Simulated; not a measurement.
# Sr2H2I2, r2SCAN: a self-consistent calculation at fixed positions

Program: an electronic-structure code (development build), plane waves with its own PAW datasets. The cell is strained, with displaced atoms. It was generated, and needn't be a real material.

## Input

Lengths are in Å, energies in eV and positions fractional. Keys for the starting density, mixing and convergence are left out.

```yaml
crystal:
  lattice:
    - [4.338081, 0.003146, 0.011752]
    - [0.003146, 4.352318, -0.003092]
    - [0.02272, -0.005977, 8.392764]
  atoms:
    - { symbol: Sr, position: [0.96848, 0.480349, 0.195819] }
    - { symbol: Sr, position: [0.508152, 0.998669, 0.791198] }
    - { symbol: H, position: [0.960392, 0.935971, 0.98974] }
    - { symbol: H, position: [0.499656, 0.513698, 0.025651] }
    - { symbol: I, position: [0.958184, 0.516689, 0.678445] }
    - { symbol: I, position: [0.520222, 0.009781, 0.30941] }
kpoints:
  mp_grid: { grid: [4, 4, 2], shift: [0.0, 0.0, 0.5] }
magnetization:
  spin_polarized: false
scf:
  occupations: { method: fermi_dirac }
  lower_state_search: "off"
hamiltonian:
  pseudopotentials: { kind: paw }
  xc: r2scan
basis:
  ecutwfc: 500
```

## Result

- Free energy: -22205.0530 eV per cell, -3700.8422 eV per atom (its zero depends on the PAW datasets)
- Energy extrapolated to zero smearing: -22205.0530 eV per cell
- Valence electrons: 56
- k-points at the start of the run: 16
- Spin: not polarised

Electrons near each atom are the smooth valence density's integral over a sphere (radii in Å: Sr 1.40, H 0.66, I 1.40). The spheres may overlap, only waves up to 11 Å⁻¹ are summed, and the values aren't ionic charges.

| Atom | Electrons |
|---|---|
| Sr 1 | 8.02 |
| Sr 2 | 7.99 |
| H 3 | 0.62 |
| H 4 | 0.62 |
| I 5 | 15.22 |
| I 6 | 15.23 |

Long-wave Fourier components of the smooth valence density, as its integral over the cell times exp(-iG·r), in electrons:

| h k l | d, Å | Re | Im |
|---|---|---|---|
| 0 0 1 | 8.393 | -5.33 | -0.41 |
| 0 1 0 | 4.352 | 0.01 | 0.29 |
| 1 0 0 | 4.338 | -0.49 | 6.93 |
| 0 0 2 | 4.196 | -25.7 | -2.35 |
| 0 1 -1 | 3.866 | 2.93 | 10.8 |
| 1 0 1 | 3.862 | -0.92 | 9.74 |
| 0 1 1 | 3.861 | -2.31 | -10.9 |
| 1 0 -1 | 3.845 | 0.34 | -12.2 |
| 1 1 0 | 3.075 | -28.1 | -0.54 |
| 1 -1 0 | 3.070 | -27.7 | -3.16 |
| 1 0 2 | 3.024 | 3.41 | -22.8 |
| 0 1 -2 | 3.023 | -2.51 | -19.9 |
| 0 1 2 | 3.019 | -0.75 | 21.0 |
| 1 0 -2 | 3.008 | 0.16 | 16.0 |

This state isn't known to be the ground state.
